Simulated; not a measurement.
# Cl2Ba2O2Pd, a composed functional: a self-consistent calculation at fixed positions

Program: an electronic-structure code (development build), plane waves with its own PAW datasets. The cell is a known structure type with other elements put in, then strained and with its atoms displaced. It was generated, and needn't be a real material.

## Input

Lengths are in Å, energies in eV and positions fractional. Keys for the starting density, mixing and convergence are left out.

```yaml
crystal:
  lattice:
    - [-0.004685, 4.426664, 2.0e-06]
    - [4.42397, -0.004685, 0.003982]
    - [2.202886, 2.210986, -7.501339]
  atoms:
    - { symbol: Cl, position: [0.750477, 0.2488, 0.493918] }
    - { symbol: Cl, position: [0.235318, 0.79744, 0.485488] }
    - { symbol: Ba, position: [0.349908, 0.35214, 0.265607] }
    - { symbol: Ba, position: [0.599059, 0.655984, 0.739719] }
    - { symbol: O, position: [0.469739, 0.017832, 0.996107] }
    - { symbol: O, position: [0.054268, 0.475185, 0.01214] }
    - { symbol: Pd, position: [0.010174, 0.996863, 0.004026] }
kpoints:
  mp_grid: { grid: [4, 4, 3], shift: [0.0, 0.0, 0.5] }
magnetization:
  spin_polarized: false
scf:
  occupations: { method: gaussian, width: 0.0158 }
  lower_state_search: "off"
hamiltonian:
  pseudopotentials: { kind: paw }
  xc:
    exchange: { pbe: { weight: 1.0, kappa: 0.59, mu: 0.2524 } }
    correlation: { pbe: { weight: 1.0, beta: 0.0349 } }
basis:
  ecutwfc: 420
```

## Result

- Free energy: -22312.0324 eV per cell, -3187.4332 eV per atom (its zero depends on the PAW datasets)
- Energy extrapolated to zero smearing: -22312.0317 eV per cell
- Valence electrons: 64
- k-points at the start of the run: 26
- Spin: not polarised

Electrons near each atom are the smooth valence density's integral over a sphere (radii in Å: Cl 1.28, Ba 1.40, O 0.95, Pd 1.40). The spheres may overlap, only waves up to 11 Å⁻¹ are summed, and the values aren't ionic charges.

| Atom | Electrons |
|---|---|
| Cl 1 | 6.40 |
| Cl 2 | 6.42 |
| Ba 3 | 7.51 |
| Ba 4 | 7.42 |
| O 5 | 5.54 |
| O 6 | 5.53 |
| Pd 7 | 17.10 |

Long-wave Fourier components of the smooth valence density, as its integral over the cell times exp(-iG·r), in electrons:

| h k l | d, Å | Re | Im |
|---|---|---|---|
| 0 0 1 | 7.503 | 14.3 | -1.56 |
| 1 0 0 | 4.246 | 6.55 | -4.94 |
| 1 0 1 | 4.246 | 5.88 | -5.66 |
| 0 1 0 | 4.245 | 9.21 | -1.23 |
| 0 1 1 | 4.241 | 4.30 | -0.46 |
| 0 0 2 | 3.752 | 22.9 | 0.33 |
| 0 1 -1 | 3.317 | 18.1 | -0.99 |
| 1 0 -1 | 3.315 | 18.3 | -1.44 |
| 1 0 2 | 3.315 | 19.3 | -3.82 |
| 0 1 2 | 3.311 | 18.9 | -1.02 |
| 1 -1 0 | 3.132 | 3.37 | -0.21 |
| 1 1 1 | 3.126 | 2.69 | 1.05 |
| 1 -1 1 | 2.892 | 8.16 | 1.14 |
| 1 -1 -1 | 2.889 | 10.2 | 0.91 |

This state isn't known to be the ground state.
